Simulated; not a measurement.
# O3HgCd, PBE: a self-consistent calculation at fixed positions

Program: an electronic-structure code (development build), plane waves with its own PAW datasets. The system is an isolated atom, molecule or cluster in a periodic box.

## Input

Lengths are in Å, energies in eV and positions fractional. Keys for the starting density, mixing and convergence are left out.

```yaml
crystal:
  lattice:
    - [14.547966, 0.0, 0.0]
    - [0.0, 10.051812, 0.0]
    - [0.0, 0.0, 11.886277]
  atoms:
    - { symbol: O, position: [0.502723787, 0.535294021, 0.55330845] }
    - { symbol: Hg, position: [0.393977529, 0.535515658, 0.459098009] }
    - { symbol: O, position: [0.290483331, 0.539316695, 0.355531164] }
    - { symbol: Cd, position: [0.617324847, 0.420415927, 0.644468836] }
    - { symbol: O, position: [0.709516669, 0.579584073, 0.573390751] }
kpoints:
  mp_grid: { grid: [1, 1, 1], shift: [0.0, 0.0, 0.0] }
magnetization:
  spin_polarized: false
scf:
  occupations: { method: fermi_dirac, width: 0.0294 }
  lower_state_search: "off"
hamiltonian:
  pseudopotentials: { kind: paw }
  xc: pbe
basis:
  ecutwfc: 420
```

## Result

- Free energy: -23758.1949 eV per cell, -4751.6390 eV per atom (its zero depends on the PAW datasets)
- Energy extrapolated to zero smearing: -23758.1510 eV per cell
- Valence electrons: 58
- k-points at the start of the run: 1
- Spin: not polarised

Electrons near each atom are the smooth valence density's integral over a sphere (radii in Å: O 0.95, Hg 1.40, Cd 1.40). The spheres may overlap, only waves up to 11 Å⁻¹ are summed, and the values aren't ionic charges.

| Atom | Electrons |
|---|---|
| O 1 | 5.48 |
| Hg 2 | 18.83 |
| O 3 | 5.38 |
| Cd 4 | 18.46 |
| O 5 | 5.23 |

Long-wave Fourier components of the smooth valence density, as its integral over the cell times exp(-iG·r), in electrons:

| h k l | d, Å | Re | Im |
|---|---|---|---|
| 1 0 0 | 14.548 | -38.5 | 1.10 |
| 0 0 1 | 11.886 | -45.2 | 9.96 |
| 0 1 0 | 10.052 | -51.9 | 1.03 |
| 1 0 1 | 9.205 | 10.6 | -6.98 |
| 1 0 -1 | 9.205 | 50.6 | 10.2 |
| 1 1 0 | 8.270 | 41.6 | 1.46 |
| 1 -1 0 | 8.270 | 27.7 | -0.27 |
| 0 1 1 | 7.675 | 48.0 | -11.0 |
| 0 1 -1 | 7.675 | 33.5 | 4.59 |
| 2 0 0 | 7.274 | 1.54 | -0.73 |
| 1 1 1 | 6.788 | -19.7 | 7.16 |
| 1 1 -1 | 6.788 | -44.4 | -10.1 |
| 1 -1 1 | 6.788 | -0.64 | 1.69 |
| 1 -1 -1 | 6.788 | -46.4 | -9.26 |

This state isn't known to be the ground state.
